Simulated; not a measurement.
# RbScS2, PBE: a self-consistent calculation at fixed positions

Program: an electronic-structure code (development build), plane waves with its own PAW datasets. The cell matches entry 2020008 of the Crystallography Open Database, at 0.992 times its volume per atom.

## Input

Lengths are in Å, energies in eV and positions fractional. Keys for the starting density, mixing and convergence are left out.

```yaml
crystal:
  lattice:
    - [1.910109, 3.308406, 0.0]
    - [-1.910109, 3.308406, 0.0]
    - [0.0, -2.2056, 7.532909]
  atoms:
    - { symbol: Rb, position: [0.0, 0.0, 0.0] }
    - { symbol: Sc, position: [0.5, 0.5, 0.5] }
    - { symbol: S, position: [0.22811, 0.22811, 0.68433] }
    - { symbol: S, position: [0.77189, 0.77189, 0.31567] }
kpoints:
  mp_grid: { grid: [6, 6, 3], shift: [0.5, 0.5, 0.0] }
magnetization:
  spin_polarized: false
scf:
  occupations: { method: fermi_dirac }
  lower_state_search: "off"
hamiltonian:
  pseudopotentials: { kind: paw }
  xc: pbe
basis:
  ecutwfc: 420
```

## Result

- Free energy: -7214.1778 eV per cell, -1803.5444 eV per atom (its zero depends on the PAW datasets)
- Energy extrapolated to zero smearing: -7214.1778 eV per cell
- Valence electrons: 32
- k-points at the start of the run: 33
- Spin: not polarised

Electrons near each atom are the smooth valence density's integral over a sphere (radii in Å: Rb 1.40, Sc 1.40, S 1.32). The spheres may overlap, only waves up to 11 Å⁻¹ are summed, and the values aren't ionic charges.

| Atom | Electrons |
|---|---|
| Rb 1 | 7.50 |
| Sc 2 | 9.52 |
| S 3 | 5.41 |
| S 4 | 5.41 |

Long-wave Fourier components of the smooth valence density, as its integral over the cell times exp(-iG·r), in electrons:

| h k l | d, Å | Re | Im |
|---|---|---|---|
| 0 0 1 | 7.533 | -6.42 | 0.00 |
| 0 0 2 | 3.767 | 7.59 | 0.00 |
| 0 1 0 | 3.273 | -1.19 | 0.00 |
| 1 0 0 | 3.273 | -1.19 | 0.00 |
| 1 1 -1 | 3.273 | -1.19 | 0.00 |
| 0 1 -1 | 3.175 | 5.34 | 0.00 |
| 1 0 -1 | 3.175 | 5.34 | 0.00 |
| 1 1 0 | 3.175 | 5.34 | 0.00 |
| 0 1 1 | 2.855 | 14.1 | 0.00 |
| 1 0 1 | 2.855 | 14.1 | 0.00 |
| 1 1 -2 | 2.855 | 14.1 | 0.00 |
| 0 1 -2 | 2.670 | 0.56 | 0.00 |
| 1 1 1 | 2.670 | 0.56 | 0.00 |
| 1 0 -2 | 2.670 | 0.56 | 0.00 |

This state isn't known to be the ground state.
